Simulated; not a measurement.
# Co2C4N4S4, PBEsol: a self-consistent calculation at fixed positions

Program: an electronic-structure code (development build), plane waves with its own PAW datasets. The cell is a slab in vacuum. It was generated, and needn't be a real material.

## Input

Lengths are in Å, energies in eV and positions fractional. Keys for the starting density, mixing and convergence are left out.

```yaml
crystal:
  lattice:
    - [5.979348, 0.0, 0.0]
    - [1.241508, 6.057699, 0.0]
    - [0.0, 0.0, 23.30690358]
  atoms:
    - { symbol: Co, position: [0.127878, 0.997963, 0.42227435] }
    - { symbol: Co, position: [0.355556, 0.979195, 0.57335929] }
    - { symbol: C, position: [0.719395, 0.764984, 0.46031039] }
    - { symbol: C, position: [0.955752, 0.754612, 0.60766955] }
    - { symbol: C, position: [0.543809, 0.224914, 0.38921195] }
    - { symbol: C, position: [0.78921, 0.206469, 0.54058758] }
    - { symbol: "N", position: [0.894778, 0.80625, 0.44143291] }
    - { symbol: "N", position: [0.124165, 0.781824, 0.59360741] }
    - { symbol: "N", position: [0.380635, 0.15613, 0.40599242] }
    - { symbol: "N", position: [0.594828, 0.171568, 0.55331607] }
    - { symbol: S, position: [0.449312, 0.728676, 0.48233819] }
    - { symbol: S, position: [0.686407, 0.685165, 0.63530119] }
    - { symbol: S, position: [0.797786, 0.247162, 0.36469881] }
    - { symbol: S, position: [0.053683, 0.241824, 0.52328489] }
kpoints:
  mp_grid: { grid: [3, 3, 1], shift: [0.0, 0.0, 0.0] }
magnetization:
  spin_polarized: false
scf:
  occupations: { method: fermi_dirac }
  lower_state_search: "off"
hamiltonian:
  pseudopotentials: { kind: paw }
  xc: pbesol
efield:
  axis: 3
  dipole_correction: true
  amplitude: 0.247
basis:
  ecutwfc: 420
```

## Result

- Free energy: -16217.4315 eV per cell, -1158.3880 eV per atom (its zero depends on the PAW datasets)
- Energy extrapolated to zero smearing: -16217.2382 eV per cell
- Valence electrons: 94
- k-points at the start of the run: 5
- Spin: not polarised

Electrons near each atom are the smooth valence density's integral over a sphere (radii in Å: Co 1.39, C 1.06, N 1.02, S 1.32). The spheres may overlap, only waves up to 11 Å⁻¹ are summed, and the values aren't ionic charges.

| Atom | Electrons |
|---|---|
| Co 1 | 16.30 |
| Co 2 | 16.24 |
| C 3 | 4.52 |
| C 4 | 4.83 |
| C 5 | 4.68 |
| C 6 | 4.44 |
| N 7 | 5.17 |
| N 8 | 5.46 |
| N 9 | 5.22 |
| N 10 | 5.05 |
| S 11 | 5.35 |
| S 12 | 5.16 |
| S 13 | 5.54 |
| S 14 | 5.47 |

Long-wave Fourier components of the smooth valence density, as its integral over the cell times exp(-iG·r), in electrons:

| h k l | d, Å | Re | Im |
|---|---|---|---|
| 0 0 1 | 23.307 | -80.9 | -0.48 |
| 0 0 2 | 11.653 | 48.0 | 0.47 |
| 0 0 3 | 7.769 | -10.3 | 0.21 |
| 0 1 0 | 6.058 | 37.7 | 2.85 |
| 0 1 1 | 5.863 | -44.5 | -5.33 |
| 0 1 -1 | 5.863 | -22.8 | 0.08 |
| 1 0 0 | 5.858 | 0.62 | -9.74 |
| 0 0 4 | 5.827 | -18.4 | -1.39 |
| 1 0 1 | 5.681 | 0.07 | 5.21 |
| 1 0 -1 | 5.681 | -1.10 | 15.2 |
| 0 1 2 | 5.375 | 35.9 | 5.54 |
| 0 1 -2 | 5.375 | 9.24 | -1.67 |
| 1 0 2 | 5.234 | -0.92 | -0.81 |
| 1 0 -2 | 5.234 | 1.22 | -18.8 |

This state isn't known to be the ground state.
